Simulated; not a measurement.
# BaHGeGa, PBE with spin-orbit coupling: a self-consistent calculation at fixed positions

Program: an electronic-structure code (development build), plane waves with its own PAW datasets. The cell is a crystal's, with a point defect. It was generated, and needn't be a real material.

## Input

Lengths are in Å, energies in eV and positions fractional. Keys for the starting density, mixing and convergence are left out.

```yaml
crystal:
  lattice:
    - [4.352091, -0.019136, 0.004603]
    - [-2.192618, 3.754887, -0.002307]
    - [0.00564, -8.0e-06, 5.347293]
  atoms:
    - { symbol: Ba, position: [0.026269, 0.023796, 0.982294] }
    - { symbol: H, position: [0.633249, 0.304086, 0.886506] }
    - { symbol: Ge, position: [0.36612, 0.679289, 0.46154] }
    - { symbol: Ga, position: [0.632215, 0.340575, 0.516036] }
kpoints:
  mp_grid: { grid: [5, 5, 4], shift: [0.0, 0.5, 0.0] }
magnetization:
  noncollinear: true
  spin_orbit: true
scf:
  occupations: { method: cold, width: 0.1678 }
hamiltonian:
  pseudopotentials: { kind: paw_fr }
  xc: pbe
basis:
  ecutwfc: 420
```

## Result

- Free energy: -14049.9379 eV per cell, -3512.4845 eV per atom (its zero depends on the PAW datasets)
- Energy extrapolated to zero smearing: -14049.9379 eV per cell
- Valence electrons: 38
- k-points at the start of the run: 51
- Spin: spinor wavefunctions, with every site's spin moment under 0.01 μB

Electrons near each atom are the smooth valence density's integral over a sphere (radii in Å: Ba 1.40, H 0.66, Ge 1.40, Ga 1.40). The spheres may overlap, only waves up to 11 Å⁻¹ are summed, and the values aren't ionic charges.

| Atom | Electrons |
|---|---|
| Ba 1 | 7.40 |
| H 2 | 0.65 |
| Ge 3 | 13.00 |
| Ga 4 | 12.07 |

Long-wave Fourier components of the smooth valence density, as the integral over the cell of the density times exp(-iG·r), in electrons:

| h k l | d, Å | Re | Im |
|---|---|---|---|
| 0 0 1 | 5.347 | -15.7 | -0.44 |
| 1 -1 0 | 3.777 | -2.44 | -0.49 |
| 1 0 0 | 3.749 | -9.91 | -0.83 |
| 0 1 0 | 3.745 | -5.70 | -0.16 |
| 1 -1 1 | 3.088 | 12.9 | 0.29 |
| 1 -1 -1 | 3.083 | 5.84 | -1.41 |
| 1 0 1 | 3.072 | 12.9 | 1.24 |
| 0 1 1 | 3.068 | 15.8 | -1.25 |
| 0 1 -1 | 3.068 | 8.89 | -2.75 |
| 1 0 -1 | 3.067 | 18.3 | -0.78 |
| 0 0 2 | 2.674 | 18.9 | 3.75 |
| 1 -1 2 | 2.184 | -7.35 | -1.77 |
| 1 -1 -2 | 2.180 | 1.14 | 0.13 |
| 1 0 2 | 2.179 | -4.70 | -1.33 |

This state isn't known to be the ground state.
